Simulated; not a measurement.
# Sb3Lu, r2SCAN: a self-consistent calculation at fixed positions

Program: an electronic-structure code (development build), plane waves with its own PAW datasets. The cell is a known structure type with other elements put in, at an estimated volume, with no exact symmetry. It was generated, and needn't be a real material.

## Input

Lengths are in Å, energies in eV and positions fractional. Keys for the starting density, mixing and convergence are left out.

```yaml
crystal:
  lattice:
    - [4.36705364, -0.02535834, -0.01201487]
    - [-0.02535834, 4.42561698, 0.02703793]
    - [-0.01201487, 0.02703793, 4.38855013]
  atoms:
    - { symbol: Sb, position: [0.056719, 0.533289, 0.452129] }
    - { symbol: Sb, position: [0.409027, 0.005575, 0.497742] }
    - { symbol: Sb, position: [0.457554, 0.438002, 0.998007] }
    - { symbol: Lu, position: [0.013932, 0.979066, 0.982492] }
kpoints:
  mp_grid: { grid: [4, 4, 4], shift: [0.0, 0.0, 0.5] }
magnetization:
  spin_polarized: false
scf:
  occupations: { method: cold, width: 0.2505 }
  lower_state_search: "off"
hamiltonian:
  pseudopotentials: { kind: paw }
  xc: r2scan
basis:
  ecutwfc: 500
```

## Result

- Free energy: -34238.6751 eV per cell, -8559.6688 eV per atom (its zero depends on the PAW datasets)
- Energy extrapolated to zero smearing: -34238.6736 eV per cell
- Valence electrons: 70
- k-points at the start of the run: 32
- Spin: not polarised

Electrons near each atom are the smooth valence density's integral over a sphere (radii in Å: Sb 1.40, Lu 1.40). The spheres may overlap, only waves up to 11 Å⁻¹ are summed, and the values aren't ionic charges.

| Atom | Electrons |
|---|---|
| Sb 1 | 13.49 |
| Sb 2 | 13.51 |
| Sb 3 | 13.41 |
| Lu 4 | 23.18 |

Long-wave Fourier components of the smooth valence density, as its integral over the cell times exp(-iG·r), in electrons:

| h k l | d, Å | Re | Im |
|---|---|---|---|
| 0 1 0 | 4.425 | 10.0 | 0.34 |
| 0 0 1 | 4.388 | 9.48 | -1.14 |
| 1 0 0 | 4.367 | 10.5 | -14.9 |
| 0 1 1 | 3.135 | 8.53 | 1.61 |
| 1 -1 0 | 3.126 | 9.63 | -8.95 |
| 1 0 -1 | 3.104 | 8.79 | 4.60 |
| 0 1 -1 | 3.097 | 7.77 | -7.00 |
| 1 1 0 | 3.091 | 9.10 | 6.44 |
| 1 0 1 | 3.087 | 7.19 | 3.30 |
| 1 -1 -1 | 2.561 | 35.7 | -5.13 |
| 1 1 1 | 2.532 | 35.0 | 9.04 |
| 1 -1 1 | 2.531 | 36.5 | 3.03 |
| 1 1 -1 | 2.521 | 32.8 | 1.52 |
| 0 2 0 | 2.213 | 30.6 | 5.04 |

This state isn't known to be the ground state.
